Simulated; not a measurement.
# P2Sr2Ag2, RPBE: a self-consistent calculation at fixed positions

Program: an electronic-structure code (development build), plane waves with its own PAW datasets. The cell is a known structure type with other elements put in, at an estimated volume, with no exact symmetry. It was generated, and needn't be a real material.

## Input

Lengths are in Å, energies in eV and positions fractional. Keys for the starting density, mixing and convergence are left out.

```yaml
crystal:
  lattice:
    - [4.34327117, 0.0068955, -0.09693637]
    - [-2.16566394, 3.798337, 0.10317247]
    - [-0.18094479, 0.11790956, 8.40472852]
  atoms:
    - { symbol: P, position: [0.321754, 0.684902, 0.270175] }
    - { symbol: P, position: [0.661293, 0.310664, 0.750385] }
    - { symbol: Sr, position: [0.997338, 0.987482, 0.019784] }
    - { symbol: Sr, position: [0.93829, 0.933687, 0.509209] }
    - { symbol: Ag, position: [0.304258, 0.637103, 0.757227] }
    - { symbol: Ag, position: [0.663861, 0.348157, 0.252382] }
kpoints:
  mp_grid: { grid: [5, 5, 2], shift: [0.0, 0.5, 0.5] }
magnetization:
  spin_polarized: false
scf:
  occupations: { method: fermi_dirac }
  lower_state_search: "off"
hamiltonian:
  pseudopotentials: { kind: paw }
  xc: rpbe
basis:
  ecutwfc: 420
```

## Result

- Free energy: -23821.1430 eV per cell, -3970.1905 eV per atom (its zero depends on the PAW datasets)
- Energy extrapolated to zero smearing: -23821.1401 eV per cell
- Valence electrons: 68
- k-points at the start of the run: 25
- Spin: not polarised

Electrons near each atom are the smooth valence density's integral over a sphere (radii in Å: P 1.39, Sr 1.40, Ag 1.40). The spheres may overlap, only waves up to 11 Å⁻¹ are summed, and the values aren't ionic charges.

| Atom | Electrons |
|---|---|
| P 1 | 4.59 |
| P 2 | 4.56 |
| Sr 3 | 8.04 |
| Sr 4 | 8.07 |
| Ag 5 | 18.23 |
| Ag 6 | 18.24 |

Long-wave Fourier components of the smooth valence density, as the integral over the cell of the density times exp(-iG·r), in electrons:

| h k l | d, Å | Re | Im |
|---|---|---|---|
| 0 0 1 | 8.396 | -0.08 | -0.54 |
| 0 0 2 | 4.198 | -24.0 | 0.31 |
| 0 1 0 | 3.801 | -8.79 | 2.02 |
| 1 0 0 | 3.776 | -3.73 | 0.94 |
| 1 -1 0 | 3.762 | -4.79 | -1.37 |
| 1 -1 -1 | 3.502 | 21.0 | 1.87 |
| 0 1 1 | 3.500 | -17.2 | -2.78 |
| 1 0 -1 | 3.475 | -20.2 | -4.35 |
| 0 1 -1 | 3.426 | 17.6 | -0.08 |
| 1 0 1 | 3.413 | 20.9 | -0.52 |
| 1 -1 1 | 3.369 | -20.9 | -1.20 |
| 1 -1 -2 | 2.877 | 22.6 | 2.92 |
| 0 1 2 | 2.858 | 23.7 | 0.24 |
| 1 0 -2 | 2.841 | 18.6 | 4.99 |

This state isn't known to be the ground state.
